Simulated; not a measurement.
# Sr2As2Ag2, PBE0: a self-consistent calculation at fixed positions

Program: an electronic-structure code (development build), plane waves with its own PAW datasets. The cell is a crystal's, with a point defect. It was generated, and needn't be a real material.

## Input

Lengths are in Å, energies in eV and positions fractional. Keys for the starting density, mixing and convergence are left out.

```yaml
crystal:
  lattice:
    - [4.666829, 0.007834, -0.012088]
    - [-2.32663, 3.970893, -0.029578]
    - [-0.022129, -0.0753, 8.415973]
  atoms:
    - { symbol: Sr, position: [0.012071, 0.015029, 0.007899] }
    - { symbol: As, position: [0.99108, 0.996188, 0.499008] }
    - { symbol: Ag, position: [0.348196, 0.682387, 0.745682] }
    - { symbol: Ag, position: [0.665029, 0.332808, 0.248376] }
    - { symbol: As, position: [0.337435, 0.677435, 0.25813] }
    - { symbol: Sr, position: [0.663366, 0.335936, 0.754754] }
kpoints:
  mp_grid: { grid: [3, 3, 1], shift: [0, 0, 0] }
magnetization:
  spin_polarized: false
scf:
  occupations: { method: fermi_dirac, width: 0.0835 }
hamiltonian:
  pseudopotentials: { kind: paw }
  xc: pbe0
basis:
  ecutwfc: 420
```

## Result

The hybrid ran on the mesh above. Its free energy and density were then corrected to a 5×5×2 mesh, by adding the change that a PBE run showed between the two meshes.

- Free energy: -31992.3456 eV per cell, -5332.0576 eV per atom (its zero depends on the PAW datasets)
- Valence electrons: 88
- k-points at the start of the run: 5
- Spin: not polarised

Electrons near each atom are the smooth valence density's integral over a sphere (radii in Å: Sr 1.40, As 1.40, Ag 1.40). The spheres may overlap, only waves up to 11 Å⁻¹ are summed, and the values aren't ionic charges.

| Atom | Electrons |
|---|---|
| Sr 1 | 8.02 |
| As 2 | 13.66 |
| Ag 3 | 18.21 |
| Ag 4 | 18.08 |
| As 5 | 13.82 |
| Sr 6 | 8.24 |

Long-wave Fourier components of the smooth valence density, as the integral over the cell of the density times exp(-iG·r), in electrons:

| h k l | d, Å | Re | Im |
|---|---|---|---|
| 0 0 1 | 8.415 | -6.22 | -5.88 |
| 0 0 2 | 4.207 | -30.5 | -0.20 |
| 1 0 0 | 4.030 | -7.76 | -4.03 |
| 1 -1 0 | 4.019 | -6.23 | 5.06 |
| 0 1 0 | 3.974 | -4.07 | 5.80 |
| 1 0 -1 | 3.654 | -15.0 | -1.70 |
| 1 -1 1 | 3.633 | -15.7 | 1.66 |
| 1 -1 -1 | 3.620 | 4.93 | -4.19 |
| 0 1 -1 | 3.619 | 5.11 | -4.81 |
| 1 0 1 | 3.616 | 4.17 | 1.59 |
| 0 1 1 | 3.569 | -16.0 | 1.15 |
| 1 0 -2 | 2.930 | 34.8 | 4.57 |
| 0 1 -2 | 2.915 | 32.4 | -5.05 |
| 1 -1 2 | 2.913 | 33.4 | -4.29 |

This state isn't known to be the ground state.
